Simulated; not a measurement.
# TlS2Cr, ωPBEh: a self-consistent calculation at fixed positions

Program: an electronic-structure code (development build), plane waves with its own PAW datasets. The cell matches entry 1530653 of the Crystallography Open Database, at 1.040 times its volume per atom.

## Input

Lengths are in Å, energies in eV and positions fractional. Keys for the starting density, mixing and convergence are left out.

```yaml
crystal:
  lattice:
    - [3.584, 0.0, 0.0]
    - [-1.792, 3.103837, 0.0]
    - [-1.792, 1.034609, 7.401669]
  atoms:
    - { symbol: Tl, position: [0.1667, 0.8333, 0.5001] }
    - { symbol: S, position: [0.39, 0.61, 0.17] }
    - { symbol: Cr, position: [0.0, 0.0, 0.0] }
    - { symbol: S, position: [0.61, 0.39, 0.83] }
kpoints:
  mp_grid: { grid: [4, 4, 1], shift: [0, 0, 0] }
magnetization:
  spin_polarized: false
scf:
  occupations: { method: cold, width: 0.0474 }
hamiltonian:
  pseudopotentials: { kind: paw }
  xc: wpbeh
basis:
  ecutwfc: 420
```

## Result

The hybrid ran on the mesh above. Its free energy and density were then corrected to a 6×6×3 mesh, by adding the change that a PBE run showed between the two meshes.

- Free energy: -16619.7726 eV per cell, -4154.9431 eV per atom (its zero depends on the PAW datasets)
- Valence electrons: 39
- k-points at the start of the run: 7
- Spin: not polarised

Electrons near each atom are the smooth valence density's integral over a sphere (radii in Å: Tl 1.40, S 1.32, Cr 1.40). The spheres may overlap, only waves up to 11 Å⁻¹ are summed, and the values aren't ionic charges.

| Atom | Electrons |
|---|---|
| Tl 1 | 11.16 |
| S 2 | 5.39 |
| Cr 3 | 13.35 |
| S 4 | 5.39 |

Long-wave Fourier components of the smooth valence density, as its integral over the cell times exp(-iG·r), in electrons:

| h k l | d, Å | Re | Im |
|---|---|---|---|
| 0 0 1 | 7.402 | 6.53 | 0.01 |
| 0 0 2 | 3.701 | 15.0 | -0.01 |
| 0 1 0 | 3.074 | 8.77 | 6.15 |
| 1 0 0 | 3.074 | 8.77 | -6.15 |
| 1 -1 -1 | 3.074 | 8.70 | 6.13 |
| 0 1 1 | 2.989 | 6.84 | -5.97 |
| 1 -1 0 | 2.989 | 6.84 | -5.97 |
| 1 0 -1 | 2.989 | 6.84 | 5.97 |
| 0 1 -1 | 2.709 | 1.61 | -5.36 |
| 1 0 1 | 2.709 | 1.61 | 5.36 |
| 1 -1 -2 | 2.709 | 1.49 | -5.35 |
| 0 1 2 | 2.544 | 14.6 | 4.94 |
| 1 0 -2 | 2.544 | 14.6 | -4.94 |
| 1 -1 1 | 2.544 | 14.6 | 4.92 |

This state isn't known to be the ground state.
